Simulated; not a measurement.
# Ni8Mg4, PBE: a self-consistent calculation at fixed positions

Program: an electronic-structure code (development build), plane waves with its own PAW datasets. The cell is a known structure type with other elements put in, then strained and with its atoms displaced. It was generated, and needn't be a real material.

## Input

Lengths are in Å, energies in eV and positions fractional. Keys for the starting density, mixing and convergence are left out.

```yaml
crystal:
  lattice:
    - [4.876386, -0.029022, 0.102815]
    - [-2.463327, 4.115074, -0.105323]
    - [0.166784, -0.10099, 8.176798]
  atoms:
    - { symbol: Ni, position: [0.022815, 0.996413, 0.012059] }
    - { symbol: Ni, position: [0.984208, 0.012216, 0.509039] }
    - { symbol: Ni, position: [0.874776, 0.681817, 0.279678] }
    - { symbol: Ni, position: [0.152822, 0.809221, 0.756298] }
    - { symbol: Ni, position: [0.283857, 0.154594, 0.265819] }
    - { symbol: Ni, position: [0.152992, 0.300266, 0.738898] }
    - { symbol: Ni, position: [0.817063, 0.171193, 0.249386] }
    - { symbol: Ni, position: [0.595743, 0.801077, 0.751069] }
    - { symbol: Mg, position: [0.348575, 0.658898, 0.046034] }
    - { symbol: Mg, position: [0.663986, 0.288633, 0.566056] }
    - { symbol: Mg, position: [0.344487, 0.657083, 0.410881] }
    - { symbol: Mg, position: [0.690843, 0.312345, 0.932265] }
kpoints:
  mp_grid: { grid: [4, 5, 3], shift: [0.0, 0.5, 0.0] }
magnetization:
  spin_polarized: false
scf:
  occupations: { method: fermi_dirac }
  lower_state_search: "off"
hamiltonian:
  pseudopotentials: { kind: paw }
  xc: pbe
basis:
  ecutwfc: 420
```

## Result

- Free energy: -54414.0717 eV per cell, -4534.5060 eV per atom (its zero depends on the PAW datasets)
- Energy extrapolated to zero smearing: -54413.8760 eV per cell
- Valence electrons: 184
- k-points at the start of the run: 31
- Spin: not polarised

Electrons near each atom are the smooth valence density's integral over a sphere (radii in Å: Ni 1.38, Mg 1.40). The spheres may overlap, only waves up to 11 Å⁻¹ are summed, and the values aren't ionic charges.

| Atom | Electrons |
|---|---|
| Ni 1 | 17.68 |
| Ni 2 | 17.94 |
| Ni 3 | 17.98 |
| Ni 4 | 17.86 |
| Ni 5 | 18.01 |
| Ni 6 | 17.93 |
| Ni 7 | 17.83 |
| Ni 8 | 17.89 |
| Mg 9 | 9.06 |
| Mg 10 | 9.10 |
| Mg 11 | 9.16 |
| Mg 12 | 9.05 |

Long-wave Fourier components of the smooth valence density, as the integral over the cell of the density times exp(-iG·r), in electrons:

| h k l | d, Å | Re | Im |
|---|---|---|---|
| 0 0 1 | 8.169 | -4.27 | 0.00 |
| 1 -1 0 | 4.210 | 24.4 | 4.83 |
| 1 0 0 | 4.168 | 33.2 | -6.12 |
| 0 1 0 | 4.099 | 32.1 | -0.56 |
| 0 0 2 | 4.085 | -39.1 | 6.74 |
| 1 -1 1 | 3.818 | -19.9 | -5.58 |
| 1 0 1 | 3.747 | 12.7 | -11.8 |
| 0 1 -1 | 3.701 | 14.1 | 5.55 |
| 1 0 -1 | 3.680 | -15.8 | 4.23 |
| 1 -1 -1 | 3.670 | 13.2 | 2.28 |
| 0 1 1 | 3.628 | -14.8 | 0.27 |
| 1 -1 2 | 3.005 | 13.3 | -2.63 |
| 1 0 2 | 2.951 | 1.43 | 4.69 |
| 0 1 -2 | 2.931 | 12.9 | 1.92 |

This state isn't known to be the ground state. Spin polarisation was switched off, and a magnetic state may lie much lower.
